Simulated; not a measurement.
# HCs3F6, PBE: a self-consistent calculation at fixed positions

Program: an electronic-structure code (development build), plane waves with its own PAW datasets. The cell is a known structure type with other elements put in, at an estimated volume. It was generated, and needn't be a real material.

## Input

Lengths are in Å, energies in eV and positions fractional. Keys for the starting density, mixing and convergence are left out.

```yaml
crystal:
  lattice:
    - [0.0, 4.578254, 4.578254]
    - [4.578254, 0.0, 4.578254]
    - [4.578254, 4.578254, 0.0]
  atoms:
    - { symbol: H, position: [0.0, 0.0, 0.0] }
    - { symbol: Cs, position: [0.25, 0.25, 0.25] }
    - { symbol: Cs, position: [0.75, 0.75, 0.75] }
    - { symbol: Cs, position: [0.5, 0.5, 0.5] }
    - { symbol: F, position: [0.7971, 0.2029, 0.2029] }
    - { symbol: F, position: [0.2029, 0.7971, 0.2029] }
    - { symbol: F, position: [0.2029, 0.7971, 0.7971] }
    - { symbol: F, position: [0.7971, 0.2029, 0.7971] }
    - { symbol: F, position: [0.2029, 0.2029, 0.7971] }
    - { symbol: F, position: [0.7971, 0.7971, 0.2029] }
kpoints:
  mp_grid: { grid: [4, 4, 4], shift: [0.0, 0.0, 0.0] }
magnetization:
  spin_polarized: false
scf:
  occupations: { method: fermi_dirac, width: 0.0366 }
  lower_state_search: "off"
hamiltonian:
  pseudopotentials: { kind: paw }
  xc: pbe
basis:
  ecutwfc: 420
```

## Result

- Free energy: -21877.0484 eV per cell, -2187.7048 eV per atom (its zero depends on the PAW datasets)
- Energy extrapolated to zero smearing: -21876.9988 eV per cell
- Valence electrons: 70
- k-points at the start of the run: 8
- Spin: not polarised

Electrons near each atom are the smooth valence density's integral over a sphere (radii in Å: H 0.66, Cs 1.40, F 0.96). The spheres may overlap, only waves up to 11 Å⁻¹ are summed, and the values aren't ionic charges.

| Atom | Electrons |
|---|---|
| H 1 | 0.27 |
| Cs 2 | 6.69 |
| Cs 3 | 6.69 |
| Cs 4 | 6.69 |
| F 5 | 6.54 |
| F 6 | 6.54 |
| F 7 | 6.54 |
| F 8 | 6.54 |
| F 9 | 6.54 |
| F 10 | 6.54 |

Long-wave Fourier components of the smooth valence density, as its integral over the cell times exp(-iG·r), in electrons:

| h k l | d, Å | Re | Im |
|---|---|---|---|
| 0 0 1 | 5.287 | 6.14 | 0.00 |
| 0 1 0 | 5.287 | 6.14 | 0.00 |
| 1 0 0 | 5.287 | 6.14 | 0.00 |
| 1 1 1 | 5.287 | 6.14 | 0.00 |
| 0 1 1 | 4.578 | 10.2 | 0.00 |
| 1 0 1 | 4.578 | 10.2 | 0.00 |
| 1 1 0 | 4.578 | 10.2 | 0.00 |
| 0 1 -1 | 3.237 | 3.21 | 0.00 |
| 1 0 -1 | 3.237 | 3.21 | 0.00 |
| 1 1 2 | 3.237 | 3.21 | 0.00 |
| 1 -1 0 | 3.237 | 3.21 | 0.00 |
| 1 2 1 | 3.237 | 3.21 | 0.00 |
| 2 1 1 | 3.237 | 3.21 | 0.00 |
| 0 1 2 | 2.761 | -4.21 | 0.00 |

This state isn't known to be the ground state.
